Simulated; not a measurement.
# Se2Sc2, r2SCAN: a self-consistent calculation at fixed positions

Program: an electronic-structure code (development build), plane waves with its own PAW datasets. The cell is strained, with displaced atoms. It was generated, and needn't be a real material.

## Input

Lengths are in Å, energies in eV and positions fractional. Keys for the starting density, mixing and convergence are left out.

```yaml
crystal:
  lattice:
    - [-2.671593, 5.307399, 2.615775]
    - [2.639377, -0.018345, 2.620248]
    - [2.65402, 2.661407, -0.032988]
  atoms:
    - { symbol: Se, position: [0.254777, 0.7379, 0.493652] }
    - { symbol: Se, position: [0.742718, 0.232931, 0.498968] }
    - { symbol: Sc, position: [0.02308, 0.995661, 0.954936] }
    - { symbol: Sc, position: [0.482514, 0.507006, 0.988277] }
kpoints:
  mp_grid: { grid: [3, 6, 6], shift: [0.0, 0.5, 0.0] }
magnetization:
  spin_polarized: false
scf:
  occupations: { method: methfessel_paxton, width: 0.0997 }
  lower_state_search: "off"
hamiltonian:
  pseudopotentials: { kind: paw }
  xc: r2scan
basis:
  ecutwfc: 500
```

## Result

- Free energy: -15244.3384 eV per cell, -3811.0846 eV per atom (its zero depends on the PAW datasets)
- Energy extrapolated to zero smearing: -15244.3378 eV per cell
- Valence electrons: 54
- k-points at the start of the run: 54
- Spin: not polarised

Electrons near each atom are the smooth valence density's integral over a sphere (radii in Å: Se 1.40, Sc 1.40). The spheres may overlap, only waves up to 11 Å⁻¹ are summed, and the values aren't ionic charges.

| Atom | Electrons |
|---|---|
| Se 1 | 15.56 |
| Se 2 | 15.38 |
| Sc 3 | 9.72 |
| Sc 4 | 9.80 |

Long-wave Fourier components of the smooth valence density, as the integral over the cell of the density times exp(-iG·r), in electrons:

| h k l | d, Å | Re | Im |
|---|---|---|---|
| 1 0 0 | 6.119 | -1.14 | -2.39 |
| 1 0 1 | 3.221 | 0.52 | -0.32 |
| 0 1 1 | 3.186 | -0.31 | 1.89 |
| 0 1 0 | 3.185 | 0.35 | 0.49 |
| 0 0 1 | 3.086 | -9.59 | 1.81 |
| 1 -1 0 | 3.063 | -9.39 | 1.76 |
| 2 0 0 | 3.060 | -9.69 | -0.80 |
| 1 1 1 | 3.035 | -9.24 | -0.75 |
| 2 0 1 | 2.662 | 31.2 | 2.40 |
| 1 -1 -1 | 2.655 | 30.6 | -4.18 |
| 1 1 0 | 2.635 | 31.0 | 1.67 |
| 1 0 -1 | 2.446 | 0.55 | -2.39 |
| 2 -1 0 | 2.440 | 1.05 | -3.09 |
| 2 1 1 | 2.411 | 1.54 | -0.98 |

This state isn't known to be the ground state.
